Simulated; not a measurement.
# Co2B6V2, r2SCANh: a self-consistent calculation at fixed positions

Program: an electronic-structure code (development build), plane waves with its own PAW datasets. The cell is strained, with displaced atoms. It was generated, and needn't be a real material.

## Input

Lengths are in Å, energies in eV and positions fractional. Keys for the starting density, mixing and convergence are left out.

```yaml
crystal:
  lattice:
    - [3.021971, 0.040848, 0.036493]
    - [1.393078, -9.09972, -0.062092]
    - [-0.035772, -0.027283, -2.978309]
  atoms:
    - { symbol: Co, position: [0.211016, 0.590841, 0.756626] }
    - { symbol: Co, position: [0.785512, 0.415794, 0.240188] }
    - { symbol: B, position: [0.672669, 0.69181, 0.752219] }
    - { symbol: B, position: [0.361087, 0.307656, 0.243282] }
    - { symbol: V, position: [0.923982, 0.140998, 0.732104] }
    - { symbol: V, position: [0.072784, 0.856265, 0.252666] }
    - { symbol: B, position: [0.331598, 0.348627, 0.759407] }
    - { symbol: B, position: [0.67062, 0.651127, 0.243362] }
    - { symbol: B, position: [0.518822, 0.950557, 0.75113] }
    - { symbol: B, position: [0.48164, 0.048631, 0.251119] }
kpoints:
  mp_grid: { grid: [4, 1, 4], shift: [0, 0, 0] }
magnetization:
  spin_polarized: false
scf:
  occupations: { method: fermi_dirac }
hamiltonian:
  pseudopotentials: { kind: paw }
  xc: r2scanh
basis:
  ecutwfc: 500
```

## Result

The hybrid ran on the mesh above. Its free energy and density were then corrected to a 6×2×6 mesh, by adding the change that an r2SCAN run showed between the two meshes.

- Free energy: -17033.0059 eV per cell, -1703.3006 eV per atom (its zero depends on the PAW datasets)
- Valence electrons: 78
- k-points at the start of the run: 10
- Spin: not polarised

Electrons near each atom are the smooth valence density's integral over a sphere (radii in Å: Co 1.39, B 1.15, V 1.40). The spheres may overlap, only waves up to 11 Å⁻¹ are summed, and the values aren't ionic charges.

| Atom | Electrons |
|---|---|
| Co 1 | 17.97 |
| Co 2 | 17.88 |
| B 3 | 4.22 |
| B 4 | 4.13 |
| V 5 | 12.53 |
| V 6 | 12.54 |
| B 7 | 3.67 |
| B 8 | 3.71 |
| B 9 | 3.32 |
| B 10 | 3.33 |

Long-wave Fourier components of the smooth valence density, as its integral over the cell times exp(-iG·r), in electrons:

| h k l | d, Å | Re | Im |
|---|---|---|---|
| 0 1 0 | 9.117 | -12.5 | 0.73 |
| 0 2 0 | 4.558 | 7.80 | -0.63 |
| 0 3 0 | 3.039 | -5.77 | -0.49 |
| 1 0 0 | 2.993 | 15.0 | 0.41 |
| 0 0 1 | 2.977 | 0.48 | -0.04 |
| 1 1 0 | 2.967 | 17.4 | 0.39 |
| 0 1 1 | 2.845 | -3.47 | 0.76 |
| 0 1 -1 | 2.816 | -0.24 | 0.10 |
| 1 -1 0 | 2.733 | -11.1 | -0.83 |
| 1 2 0 | 2.677 | -11.8 | 0.39 |
| 0 2 1 | 2.513 | 33.2 | 0.31 |
| 0 2 -1 | 2.473 | -31.6 | 1.50 |
| 1 -2 0 | 2.357 | 9.87 | 1.25 |
| 1 3 0 | 2.297 | 10.8 | -1.35 |

This state isn't known to be the ground state.
